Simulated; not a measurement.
# SiSb2, r2SCAN: a self-consistent calculation at fixed positions

Program: an electronic-structure code (development build), plane waves with its own PAW datasets. The cell is a known structure type with other elements put in, at an estimated volume. It was generated, and needn't be a real material.

## Input

Lengths are in Å, energies in eV and positions fractional. Keys for the starting density, mixing and convergence are left out.

```yaml
crystal:
  lattice:
    - [4.099208, 0.0, 0.0]
    - [-2.049604, 3.55002, 0.0]
    - [0.0, 0.0, 6.426562]
  atoms:
    - { symbol: Si, position: [0.0, 0.0, 0.0] }
    - { symbol: Sb, position: [0.33333, 0.66667, 0.265] }
    - { symbol: Sb, position: [0.66667, 0.33333, 0.735] }
kpoints:
  mp_grid: { grid: [5, 5, 3], shift: [0.0, 0.0, 0.0] }
magnetization:
  spin_polarized: false
scf:
  occupations: { method: fermi_dirac, width: 0.0231 }
  lower_state_search: "off"
hamiltonian:
  pseudopotentials: { kind: paw }
  xc: r2scan
basis:
  ecutwfc: 500
```

## Result

- Free energy: -13635.6922 eV per cell, -4545.2307 eV per atom (its zero depends on the PAW datasets)
- Energy extrapolated to zero smearing: -13635.6875 eV per cell
- Valence electrons: 34
- k-points at the start of the run: 12
- Spin: not polarised

Electrons near each atom are the smooth valence density's integral over a sphere (radii in Å: Si 1.40, Sb 1.40). The spheres may overlap, only waves up to 11 Å⁻¹ are summed, and the values aren't ionic charges.

| Atom | Electrons |
|---|---|
| Si 1 | 2.98 |
| Sb 2 | 12.88 |
| Sb 3 | 12.88 |

Long-wave Fourier components of the smooth valence density, as its integral over the cell times exp(-iG·r), in electrons:

| h k l | d, Å | Re | Im |
|---|---|---|---|
| 0 0 1 | 6.427 | 0.56 | 0.00 |
| 0 1 0 | 3.550 | -8.45 | 0.00 |
| 1 0 0 | 3.550 | -8.45 | 0.00 |
| 1 -1 0 | 3.550 | -8.45 | 0.00 |
| 0 0 2 | 3.213 | -17.1 | 0.00 |
| 0 1 1 | 3.107 | 17.6 | 0.00 |
| 0 1 -1 | 3.107 | -13.7 | 0.00 |
| 1 0 1 | 3.107 | -13.7 | 0.00 |
| 1 0 -1 | 3.107 | 17.6 | 0.00 |
| 1 -1 1 | 3.107 | 17.6 | 0.00 |
| 1 -1 -1 | 3.107 | -13.7 | 0.00 |
| 0 1 2 | 2.382 | 4.98 | 0.00 |
| 0 1 -2 | 2.382 | 9.60 | 0.00 |
| 1 0 2 | 2.382 | 9.60 | 0.00 |

This state isn't known to be the ground state.
